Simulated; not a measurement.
# Mg2Na2O6Ga2, r2SCAN: a self-consistent calculation at fixed positions

Program: an electronic-structure code (development build), plane waves with its own PAW datasets. The cell is a known structure type with other elements put in, at an estimated volume. It was generated, and needn't be a real material.

## Input

Lengths are in Å, energies in eV and positions fractional. Keys for the starting density, mixing and convergence are left out.

```yaml
crystal:
  lattice:
    - [5.360545, 0.0, 0.0]
    - [2.680272, -4.705289, 0.0]
    - [0.995624, 0.0, -5.826973]
  atoms:
    - { symbol: Mg, position: [0.0, 0.0, 0.0] }
    - { symbol: Mg, position: [0.0, 0.0, 0.5] }
    - { symbol: Na, position: [0.336, 0.328, 0.75] }
    - { symbol: Na, position: [0.664, 0.672, 0.25] }
    - { symbol: O, position: [0.81533, 0.82252, 0.79396] }
    - { symbol: O, position: [0.36215, 0.82252, 0.70604] }
    - { symbol: O, position: [0.18467, 0.17748, 0.20604] }
    - { symbol: O, position: [0.63785, 0.17748, 0.29396] }
    - { symbol: O, position: [0.8206, 0.3588, 0.75] }
    - { symbol: O, position: [0.1794, 0.6412, 0.25] }
    - { symbol: Ga, position: [0.6698, 0.6604, 0.75] }
    - { symbol: Ga, position: [0.3302, 0.3396, 0.25] }
kpoints:
  mp_grid: { grid: [4, 4, 3], shift: [0.0, 0.0, 0.0] }
magnetization:
  spin_polarized: false
scf:
  occupations: { method: fermi_dirac }
  lower_state_search: "off"
hamiltonian:
  pseudopotentials: { kind: paw }
  xc: r2scan
basis:
  ecutwfc: 500
```

## Result

- Free energy: -17817.0406 eV per cell, -1484.7534 eV per atom (its zero depends on the PAW datasets)
- Energy extrapolated to zero smearing: -17817.0406 eV per cell
- Valence electrons: 100
- k-points at the start of the run: 17
- Spin: not polarised

Electrons near each atom are the smooth valence density's integral over a sphere (radii in Å: Mg 1.40, Na 1.40, O 0.95, Ga 1.40). The spheres may overlap, only waves up to 11 Å⁻¹ are summed, and the values aren't ionic charges.

| Atom | Electrons |
|---|---|
| Mg 1 | 9.06 |
| Mg 2 | 9.06 |
| Na 3 | 8.24 |
| Na 4 | 8.24 |
| O 5 | 6.03 |
| O 6 | 6.03 |
| O 7 | 6.03 |
| O 8 | 6.03 |
| O 9 | 6.15 |
| O 10 | 6.15 |
| Ga 11 | 17.63 |
| Ga 12 | 17.63 |

Long-wave Fourier components of the smooth valence density, as its integral over the cell times exp(-iG·r), in electrons:

| h k l | d, Å | Re | Im |
|---|---|---|---|
| 0 1 0 | 4.705 | 0.76 | 0.00 |
| 1 0 0 | 4.607 | 0.35 | 0.00 |
| 1 1 0 | 4.607 | 0.35 | 0.00 |
| 1 1 1 | 3.904 | 13.2 | 0.00 |
| 1 0 1 | 3.904 | -13.2 | 0.00 |
| 0 1 1 | 3.661 | -13.8 | 0.00 |
| 0 1 -1 | 3.661 | 13.8 | 0.00 |
| 1 0 -1 | 3.381 | 18.1 | 0.00 |
| 1 1 -1 | 3.381 | -18.1 | 0.00 |
| 0 0 2 | 2.913 | -41.7 | 0.00 |
| 1 2 0 | 2.697 | 34.8 | 0.00 |
| 1 -1 0 | 2.697 | 34.8 | 0.00 |
| 1 1 2 | 2.644 | 18.7 | 0.00 |
| 1 0 2 | 2.644 | 18.7 | 0.00 |

This state isn't known to be the ground state.
